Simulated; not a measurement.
# YbP2Ni2, PBE: a self-consistent calculation at fixed positions

Program: an electronic-structure code (development build), plane waves with its own PAW datasets. The cell is strained, with displaced atoms. It was generated, and needn't be a real material.

## Input

Lengths are in Å, energies in eV and positions fractional. Keys for the starting density, mixing and convergence are left out.

```yaml
crystal:
  lattice:
    - [-0.053865, 3.961723, 0.003533]
    - [3.813147, -0.053865, -0.0161]
    - [1.899224, 1.949632, -4.67294]
  atoms:
    - { symbol: Yb, position: [0.9769, 0.005046, 0.997699] }
    - { symbol: P, position: [0.381391, 0.358545, 0.248696] }
    - { symbol: P, position: [0.633582, 0.642908, 0.759601] }
    - { symbol: Ni, position: [0.752817, 0.245254, 0.485672] }
    - { symbol: Ni, position: [0.244787, 0.753176, 0.490909] }
kpoints:
  mp_grid: { grid: [5, 5, 4], shift: [0.0, 0.5, 0.0] }
magnetization:
  spin_polarized: false
scf:
  occupations: { method: fermi_dirac }
  lower_state_search: "off"
hamiltonian:
  pseudopotentials: { kind: paw }
  xc: pbe
basis:
  ecutwfc: 420
```

## Result

- Free energy: -26990.3968 eV per cell, -5398.0794 eV per atom (its zero depends on the PAW datasets)
- Energy extrapolated to zero smearing: -26990.3285 eV per cell
- Valence electrons: 70
- k-points at the start of the run: 51
- Spin: not polarised

Electrons near each atom are the smooth valence density's integral over a sphere (radii in Å: Yb 1.40, P 1.39, Ni 1.38). The spheres may overlap, only waves up to 11 Å⁻¹ are summed, and the values aren't ionic charges.

| Atom | Electrons |
|---|---|
| Yb 1 | 22.19 |
| P 2 | 5.15 |
| P 3 | 5.01 |
| Ni 4 | 18.17 |
| Ni 5 | 18.18 |

Long-wave Fourier components of the smooth valence density, as its integral over the cell times exp(-iG·r), in electrons:

| h k l | d, Å | Re | Im |
|---|---|---|---|
| 0 0 1 | 4.667 | -11.4 | -2.06 |
| 1 0 0 | 3.648 | 15.3 | 2.84 |
| 1 0 1 | 3.644 | 14.1 | 3.16 |
| 0 1 1 | 3.539 | 12.9 | -0.29 |
| 0 1 0 | 3.519 | 15.7 | -0.55 |
| 1 -1 0 | 2.785 | -7.89 | 2.56 |
| 1 1 1 | 2.709 | -7.86 | -0.50 |
| 1 0 -1 | 2.449 | 14.5 | 1.91 |
| 1 0 2 | 2.445 | 15.2 | 2.31 |
| 0 1 2 | 2.420 | 16.6 | 0.11 |
| 0 1 -1 | 2.400 | 15.2 | -0.60 |
| 1 -1 -1 | 2.399 | 38.0 | 0.56 |
| 1 -1 1 | 2.384 | 37.4 | 4.50 |
| 1 1 2 | 2.348 | 37.3 | 5.69 |

This state isn't known to be the ground state.
